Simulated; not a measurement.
# Li4ZrZn, PBE: a self-consistent calculation at fixed positions

Program: an electronic-structure code (development build), plane waves with its own PAW datasets. The cell is a known structure type with other elements put in, at an estimated volume. It was generated, and needn't be a real material.

## Input

Lengths are in Å, energies in eV and positions fractional. Keys for the starting density, mixing and convergence are left out.

```yaml
crystal:
  lattice:
    - [0.0, 3.466502, 3.466502]
    - [3.466502, 0.0, 3.466502]
    - [3.466502, 3.466502, 0.0]
  atoms:
    - { symbol: Li, position: [0.625, 0.625, 0.625] }
    - { symbol: Li, position: [0.125, 0.625, 0.625] }
    - { symbol: Li, position: [0.625, 0.625, 0.125] }
    - { symbol: Li, position: [0.625, 0.125, 0.625] }
    - { symbol: Zr, position: [0.0, 0.0, 0.0] }
    - { symbol: Zn, position: [0.25, 0.25, 0.25] }
kpoints:
  mp_grid: { grid: [5, 5, 5], shift: [0.0, 0.0, 0.0] }
magnetization:
  spin_polarized: false
scf:
  occupations: { method: fermi_dirac, width: 0.0229 }
  lower_state_search: "off"
hamiltonian:
  pseudopotentials: { kind: paw }
  xc: pbe
basis:
  ecutwfc: 420
```

## Result

- Free energy: -8320.2197 eV per cell, -1386.7033 eV per atom (its zero depends on the PAW datasets)
- Energy extrapolated to zero smearing: -8320.2155 eV per cell
- Valence electrons: 36
- k-points at the start of the run: 10
- Spin: not polarised

Electrons near each atom are the smooth valence density's integral over a sphere (radii in Å: Li 1.40, Zr 1.40, Zn 1.40). The spheres may overlap, only waves up to 11 Å⁻¹ are summed, and the values aren't ionic charges.

| Atom | Electrons |
|---|---|
| Li 1 | 3.03 |
| Li 2 | 3.03 |
| Li 3 | 3.03 |
| Li 4 | 3.03 |
| Zr 5 | 9.95 |
| Zn 6 | 11.30 |

Long-wave Fourier components of the smooth valence density, as its integral over the cell times exp(-iG·r), in electrons:

| h k l | d, Å | Re | Im |
|---|---|---|---|
| 0 1 0 | 4.003 | 4.67 | -6.57 |
| 1 0 0 | 4.003 | 4.67 | -6.57 |
| 0 0 1 | 4.003 | 4.67 | -6.57 |
| 1 1 1 | 4.003 | 4.67 | 6.57 |
| 0 1 1 | 3.466 | -2.36 | 0.00 |
| 1 0 1 | 3.466 | -2.36 | 0.00 |
| 1 1 0 | 3.466 | -2.36 | 0.00 |
| 1 -1 0 | 2.451 | 11.8 | 0.00 |
| 0 1 -1 | 2.451 | 11.8 | 0.00 |
| 1 0 -1 | 2.451 | 11.8 | 0.00 |
| 1 1 2 | 2.451 | 11.8 | 0.00 |
| 1 2 1 | 2.451 | 11.8 | 0.00 |
| 2 1 1 | 2.451 | 11.8 | 0.00 |
| 1 -1 1 | 2.090 | 5.68 | -8.64 |

This state isn't known to be the ground state.
